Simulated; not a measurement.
# Cu2Rb2S4, PBE with spin-orbit coupling: a self-consistent calculation at fixed positions

Program: an electronic-structure code (development build), plane waves with its own PAW datasets. The cell is a known structure type with other elements put in, at an estimated volume. It was generated, and needn't be a real material.

## Input

Lengths are in Å, energies in eV and positions fractional. Keys for the starting density, mixing and convergence are left out.

```yaml
crystal:
  lattice:
    - [3.63841778, 5.90684144, 0.0]
    - [3.63841778, -5.90684144, 0.0]
    - [2.05245879, 0.0, -5.08001444]
  atoms:
    - { symbol: Cu, position: [0.0, 0.0, 0.75], spin: 1, spin_axis: [0.37461, 0.0, -0.92718] }
    - { symbol: Cu, position: [0.0, 0.0, 0.25], spin: 1, spin_axis: [0.37461, 0.0, -0.92718] }
    - { symbol: Rb, position: [0.355, 0.645, 0.75] }
    - { symbol: Rb, position: [0.645, 0.355, 0.25] }
    - { symbol: S, position: [0.312, 0.106, 0.9] }
    - { symbol: S, position: [0.894, 0.688, 0.6] }
    - { symbol: S, position: [0.688, 0.894, 0.1] }
    - { symbol: S, position: [0.106, 0.312, 0.4] }
kpoints:
  mp_grid: { grid: [3, 3, 4], shift: [0.0, 0.0, 0.5] }
magnetization:
  noncollinear: true
  spin_orbit: true
scf:
  occupations: { method: cold, width: 0.1804 }
hamiltonian:
  pseudopotentials: { kind: paw_fr }
  xc: pbe
basis:
  ecutwfc: 420
```

## Result

- Free energy: -23398.2588 eV per cell, -2924.7823 eV per atom (its zero depends on the PAW datasets)
- Energy extrapolated to zero smearing: -23398.2659 eV per cell
- Valence electrons: 80
- k-points at the start of the run: 12
- Spin: spinor wavefunctions, with every site's spin moment under 0.01 μB

Electrons near each atom are the smooth valence density's integral over a sphere (radii in Å: Cu 1.40, Rb 1.40, S 1.32). The spheres may overlap, only waves up to 11 Å⁻¹ are summed, and the values aren't ionic charges.

| Atom | Electrons |
|---|---|
| Cu 1 | 18.70 |
| Cu 2 | 18.70 |
| Rb 3 | 7.44 |
| Rb 4 | 7.44 |
| S 5 | 5.18 |
| S 6 | 5.18 |
| S 7 | 5.18 |
| S 8 | 5.18 |

Long-wave Fourier components of the smooth valence density, as its integral over the cell times exp(-iG·r), in electrons:

| h k l | d, Å | Re | Im |
|---|---|---|---|
| 1 -1 0 | 5.907 | 36.9 | 0.00 |
| 0 1 0 | 5.859 | 30.3 | 0.00 |
| 1 0 0 | 5.859 | 30.3 | 0.00 |
| 1 0 1 | 4.661 | 3.15 | 0.00 |
| 0 1 1 | 4.661 | -3.15 | 0.00 |
| 1 -1 1 | 3.852 | -2.14 | 0.00 |
| 1 -1 -1 | 3.852 | 2.14 | 0.00 |
| 2 -1 0 | 3.401 | 37.9 | 0.00 |
| 1 -2 0 | 3.401 | 37.9 | 0.00 |
| 1 1 0 | 3.373 | 29.2 | 0.00 |
| 0 1 -1 | 3.338 | 14.5 | 0.00 |
| 1 0 -1 | 3.338 | -14.5 | 0.00 |
| 2 -1 1 | 3.111 | -3.05 | 0.00 |
| 1 -2 -1 | 3.111 | 3.05 | 0.00 |

This state isn't known to be the ground state.
